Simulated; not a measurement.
# Lu2P2O8, r2SCAN: a self-consistent calculation at fixed positions

Program: an electronic-structure code (development build), plane waves with its own PAW datasets. The cell matches entry 9013508 of the Crystallography Open Database, at 0.986 times its volume per atom.

## Input

Lengths are in Å, energies in eV and positions fractional. Keys for the starting density, mixing and convergence are left out.

```yaml
crystal:
  lattice:
    - [-3.37978008, 3.37978008, 2.96528251]
    - [3.37978008, -3.37978008, 2.96528251]
    - [3.37978008, 3.37978008, -2.96528251]
  atoms:
    - { symbol: Lu, position: [0.875, 0.125, 0.75] }
    - { symbol: Lu, position: [0.125, 0.875, 0.25] }
    - { symbol: P, position: [0.625, 0.375, 0.25] }
    - { symbol: P, position: [0.375, 0.625, 0.75] }
    - { symbol: O, position: [0.6435, 0.216, 0.4275] }
    - { symbol: O, position: [0.216, 0.2885, 0.5725] }
    - { symbol: O, position: [0.2885, 0.216, 0.0725] }
    - { symbol: O, position: [0.216, 0.6435, 0.9275] }
    - { symbol: O, position: [0.3565, 0.784, 0.5725] }
    - { symbol: O, position: [0.784, 0.3565, 0.0725] }
    - { symbol: O, position: [0.7115, 0.784, 0.9275] }
    - { symbol: O, position: [0.784, 0.7115, 0.4275] }
kpoints:
  mp_grid: { grid: [4, 4, 4], shift: [0.5, 0.5, 0.5] }
magnetization:
  spin_polarized: false
scf:
  occupations: { method: fermi_dirac, width: 0.1034 }
  lower_state_search: "off"
hamiltonian:
  pseudopotentials: { kind: paw }
  xc: r2scan
basis:
  ecutwfc: 500
```

## Result

- Free energy: -35572.7206 eV per cell, -2964.3934 eV per atom (its zero depends on the PAW datasets)
- Energy extrapolated to zero smearing: -35572.7206 eV per cell
- Valence electrons: 108
- k-points at the start of the run: 11
- Spin: not polarised

Electrons near each atom are the smooth valence density's integral over a sphere (radii in Å: Lu 1.40, P 1.39, O 0.95). The spheres may overlap, only waves up to 11 Å⁻¹ are summed, and the values aren't ionic charges.

| Atom | Electrons |
|---|---|
| Lu 1 | 22.98 |
| Lu 2 | 22.98 |
| P 3 | 10.09 |
| P 4 | 10.09 |
| O 5 | 5.99 |
| O 6 | 5.99 |
| O 7 | 5.99 |
| O 8 | 5.99 |
| O 9 | 5.99 |
| O 10 | 5.99 |
| O 11 | 5.99 |
| O 12 | 5.99 |

Long-wave Fourier components of the smooth valence density, as its integral over the cell times exp(-iG·r), in electrons:

| h k l | d, Å | Re | Im |
|---|---|---|---|
| 0 1 0 | 4.458 | 20.3 | 0.00 |
| 0 1 -1 | 4.458 | -20.3 | 0.00 |
| 1 0 0 | 4.458 | 20.3 | 0.00 |
| 1 0 -1 | 4.458 | 20.3 | 0.00 |
| 1 -1 1 | 3.380 | -47.8 | 0.00 |
| 1 -1 -1 | 3.380 | 47.8 | 0.00 |
| 0 1 1 | 2.693 | 11.7 | 0.00 |
| 0 1 -2 | 2.693 | -11.7 | 0.00 |
| 1 0 1 | 2.693 | -11.7 | 0.00 |
| 1 0 -2 | 2.693 | -11.7 | 0.00 |
| 1 -2 0 | 2.693 | -11.7 | 0.00 |
| 1 -2 1 | 2.693 | -11.7 | 0.00 |
| 2 -1 0 | 2.693 | -11.7 | 0.00 |
| 2 -1 -1 | 2.693 | 11.7 | 0.00 |

This state isn't known to be the ground state.
